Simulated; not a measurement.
# Cr6Ru2, PBE: a self-consistent calculation at fixed positions

Program: an electronic-structure code (development build), plane waves with its own PAW datasets. The cell is a known structure type with other elements put in, at an estimated volume. It was generated, and needn't be a real material.

## Input

Lengths are in Å, energies in eV and positions fractional. Keys for the starting density, mixing and convergence are left out.

```yaml
crystal:
  lattice:
    - [4.731283, 0.0, 0.0]
    - [0.0, 4.731283, 0.0]
    - [0.0, 0.0, 4.731283]
  atoms:
    - { symbol: Cr, position: [0.25, 0.0, 0.5] }
    - { symbol: Cr, position: [0.5, 0.75, 0.0] }
    - { symbol: Cr, position: [0.75, 0.0, 0.5] }
    - { symbol: Cr, position: [0.5, 0.25, 0.0] }
    - { symbol: Cr, position: [0.0, 0.5, 0.75] }
    - { symbol: Cr, position: [0.0, 0.5, 0.25] }
    - { symbol: Ru, position: [0.0, 0.0, 0.0] }
    - { symbol: Ru, position: [0.5, 0.5, 0.5] }
kpoints:
  mp_grid: { grid: [4, 4, 4], shift: [0.5, 0.5, 0.5] }
magnetization:
  spin_polarized: false
scf:
  occupations: { method: fermi_dirac }
  lower_state_search: "off"
hamiltonian:
  pseudopotentials: { kind: paw }
  xc: pbe
basis:
  ecutwfc: 420
```

## Result

- Free energy: -32023.1351 eV per cell, -4002.8919 eV per atom (its zero depends on the PAW datasets)
- Energy extrapolated to zero smearing: -32022.9488 eV per cell
- Valence electrons: 116
- k-points at the start of the run: 4
- Spin: not polarised

Electrons near each atom are the smooth valence density's integral over a sphere (radii in Å: Cr 1.40, Ru 1.40). The spheres may overlap, only waves up to 11 Å⁻¹ are summed, and the values aren't ionic charges.

| Atom | Electrons |
|---|---|
| Cr 1 | 13.67 |
| Cr 2 | 13.67 |
| Cr 3 | 13.67 |
| Cr 4 | 13.67 |
| Cr 5 | 13.67 |
| Cr 6 | 13.67 |
| Ru 7 | 15.37 |
| Ru 8 | 15.37 |

Long-wave Fourier components of the smooth valence density, as its integral over the cell times exp(-iG·r), in electrons:

| h k l | d, Å | Re | Im |
|---|---|---|---|
| 0 1 1 | 3.345 | 1.02 | 0.00 |
| 0 1 -1 | 3.345 | 1.02 | 0.00 |
| 1 0 1 | 3.345 | 1.02 | 0.00 |
| 1 0 -1 | 3.345 | 1.02 | 0.00 |
| 1 1 0 | 3.345 | 1.02 | 0.00 |
| 1 -1 0 | 3.345 | 1.02 | 0.00 |
| 0 0 2 | 2.366 | 30.4 | 0.00 |
| 0 2 0 | 2.366 | 30.4 | 0.00 |
| 2 0 0 | 2.366 | 30.4 | 0.00 |
| 0 1 2 | 2.116 | 27.8 | 0.00 |
| 0 1 -2 | 2.116 | 27.8 | 0.00 |
| 0 2 1 | 2.116 | -27.8 | 0.00 |
| 0 2 -1 | 2.116 | -27.8 | 0.00 |
| 1 0 2 | 2.116 | -27.8 | 0.00 |

This state isn't known to be the ground state.
